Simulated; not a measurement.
# Co6MgSb4, PBEsol: a self-consistent calculation at fixed positions

Program: an electronic-structure code (development build), plane waves with its own PAW datasets. The cell is disordered. It was generated, and needn't be a real material.

## Input

Lengths are in Å, energies in eV and positions fractional. Keys for the starting density, mixing and convergence are left out.

```yaml
crystal:
  lattice:
    - [5.029397, -0.249002, -0.284985]
    - [0.325747, 6.099131, 0.013071]
    - [-0.676563, 0.035622, 6.161561]
  atoms:
    - { symbol: Co, position: [0.260658, 0.677195, 0.724743] }
    - { symbol: Co, position: [0.793363, 0.603842, 0.806212] }
    - { symbol: Co, position: [0.108216, 0.037992, 0.913388] }
    - { symbol: Co, position: [0.45717, 0.297784, 0.814384] }
    - { symbol: Co, position: [0.910971, 0.78625, 0.173639] }
    - { symbol: Co, position: [0.403404, 0.754526, 0.127582] }
    - { symbol: Mg, position: [0.162118, 0.049522, 0.471246] }
    - { symbol: Sb, position: [0.504736, 0.474009, 0.44254] }
    - { symbol: Sb, position: [0.689751, 0.983734, 0.614141] }
    - { symbol: Sb, position: [0.059695, 0.37989, 0.153572] }
    - { symbol: Sb, position: [0.626885, 0.137653, 0.20112] }
kpoints:
  mp_grid: { grid: [4, 3, 3], shift: [0.5, 0.0, 0.5] }
magnetization:
  spin_polarized: false
scf:
  occupations: { method: fermi_dirac }
  lower_state_search: "off"
hamiltonian:
  pseudopotentials: { kind: paw }
  xc: pbesol
basis:
  ecutwfc: 420
```

## Result

- Free energy: -58094.6894 eV per cell, -5281.3354 eV per atom (its zero depends on the PAW datasets)
- Energy extrapolated to zero smearing: -58094.3442 eV per cell
- Valence electrons: 172
- k-points at the start of the run: 18
- Spin: not polarised

Electrons near each atom are the smooth valence density's integral over a sphere (radii in Å: Co 1.39, Mg 1.40, Sb 1.40). The spheres may overlap, only waves up to 11 Å⁻¹ are summed, and the values aren't ionic charges.

| Atom | Electrons |
|---|---|
| Co 1 | 16.46 |
| Co 2 | 16.59 |
| Co 3 | 16.63 |
| Co 4 | 16.65 |
| Co 5 | 16.65 |
| Co 6 | 16.61 |
| Mg 7 | 9.20 |
| Sb 8 | 13.40 |
| Sb 9 | 13.30 |
| Sb 10 | 13.34 |
| Sb 11 | 13.46 |

Long-wave Fourier components of the smooth valence density, as its integral over the cell times exp(-iG·r), in electrons:

| h k l | d, Å | Re | Im |
|---|---|---|---|
| 0 0 1 | 6.113 | 21.4 | 7.08 |
| 0 1 0 | 6.108 | 2.79 | 13.8 |
| 1 0 0 | 4.974 | -8.53 | -6.17 |
| 0 1 1 | 4.327 | 1.23 | -1.80 |
| 0 1 -1 | 4.315 | 0.96 | 12.9 |
| 1 0 -1 | 4.215 | 9.24 | 1.70 |
| 1 1 0 | 3.865 | 12.4 | 11.0 |
| 1 -1 0 | 3.849 | 13.3 | -10.6 |
| 1 0 1 | 3.580 | 20.7 | -11.9 |
| 1 1 -1 | 3.471 | -6.54 | -14.5 |
| 1 -1 -1 | 3.466 | -19.1 | -17.4 |
| 1 1 1 | 3.095 | -8.41 | -3.54 |
| 1 -1 1 | 3.082 | 14.1 | 2.42 |
| 0 0 2 | 3.057 | -28.3 | -12.5 |

This state isn't known to be the ground state.
